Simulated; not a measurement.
# O6HfNa2H6, a composed functional: a self-consistent calculation at fixed positions

Program: an electronic-structure code (development build), plane waves with its own PAW datasets. The cell is strained, with displaced atoms. It was generated, and needn't be a real material.

## Input

Lengths are in Å, energies in eV and positions fractional. Keys for the starting density, mixing and convergence are left out.

```yaml
crystal:
  lattice:
    - [3.042659, 1.857741, 4.593755]
    - [-3.006287, 1.724306, 4.619526]
    - [-0.097373, -3.469515, 4.56547]
  atoms:
    - { symbol: O, position: [0.584154, 0.862437, 0.298364] }
    - { symbol: O, position: [0.29207, 0.580096, 0.870243] }
    - { symbol: O, position: [0.865017, 0.290667, 0.595238] }
    - { symbol: O, position: [0.404997, 0.146599, 0.705848] }
    - { symbol: O, position: [0.704276, 0.418289, 0.13424] }
    - { symbol: O, position: [0.113462, 0.724254, 0.407711] }
    - { symbol: Hf, position: [0.503905, 0.497767, 0.498032] }
    - { symbol: Na, position: [0.843615, 0.814651, 0.839297] }
    - { symbol: Na, position: [0.164228, 0.183555, 0.164493] }
    - { symbol: H, position: [0.644433, 0.936007, 0.368765] }
    - { symbol: H, position: [0.361666, 0.625405, 0.943114] }
    - { symbol: H, position: [0.951318, 0.358554, 0.643966] }
    - { symbol: H, position: [0.356485, 0.061622, 0.636057] }
    - { symbol: H, position: [0.616187, 0.362067, 0.063254] }
    - { symbol: H, position: [0.054193, 0.624601, 0.35671] }
kpoints:
  mp_grid: { grid: [4, 4, 4], shift: [0.5, 0.5, 0.0] }
magnetization:
  spin_polarized: false
scf:
  occupations: { method: fermi_dirac, width: 0.0304 }
  lower_state_search: "off"
hamiltonian:
  pseudopotentials: { kind: paw }
  xc: { exchange: { rpbe: 0.84, pbe: 0.16 }, correlation: vwn5 }
basis:
  ecutwfc: 420
```

## Result

- Free energy: -22387.5219 eV per cell, -1492.5015 eV per atom (its zero depends on the PAW datasets)
- Energy extrapolated to zero smearing: -22387.5219 eV per cell
- Valence electrons: 86
- k-points at the start of the run: 32
- Spin: not polarised

Electrons near each atom are the smooth valence density's integral over a sphere (radii in Å: O 0.95, Hf 1.40, Na 1.40, H 0.66). The spheres may overlap, only waves up to 11 Å⁻¹ are summed, and the values aren't ionic charges.

| Atom | Electrons |
|---|---|
| O 1 | 5.96 |
| O 2 | 6.03 |
| O 3 | 5.95 |
| O 4 | 5.97 |
| O 5 | 5.91 |
| O 6 | 5.88 |
| Hf 7 | 24.36 |
| Na 8 | 8.34 |
| Na 9 | 8.35 |
| H 10 | 1.14 |
| H 11 | 1.38 |
| H 12 | 1.14 |
| H 13 | 1.14 |
| H 14 | 1.00 |
| H 15 | 1.04 |

Long-wave Fourier components of the smooth valence density, as its integral over the cell times exp(-iG·r), in electrons:

| h k l | d, Å | Re | Im |
|---|---|---|---|
| 1 0 0 | 4.981 | -18.4 | 0.40 |
| 0 0 1 | 4.885 | -18.9 | -0.35 |
| 0 1 0 | 4.843 | -20.9 | -0.44 |
| 1 1 1 | 4.592 | -33.3 | 0.57 |
| 0 1 1 | 4.221 | 15.2 | 0.01 |
| 1 1 0 | 4.212 | 15.0 | 0.28 |
| 1 0 1 | 4.090 | 16.6 | -0.53 |
| 1 0 -1 | 3.091 | 16.9 | -1.41 |
| 1 -1 0 | 3.022 | 18.6 | -1.94 |
| 0 1 -1 | 2.975 | 15.0 | 0.47 |
| 2 1 1 | 2.895 | 8.08 | -0.57 |
| 1 2 1 | 2.883 | 9.07 | 0.15 |
| 1 1 2 | 2.860 | 6.70 | 0.45 |
| 1 -1 -1 | 2.623 | -4.98 | 1.26 |

This state isn't known to be the ground state.
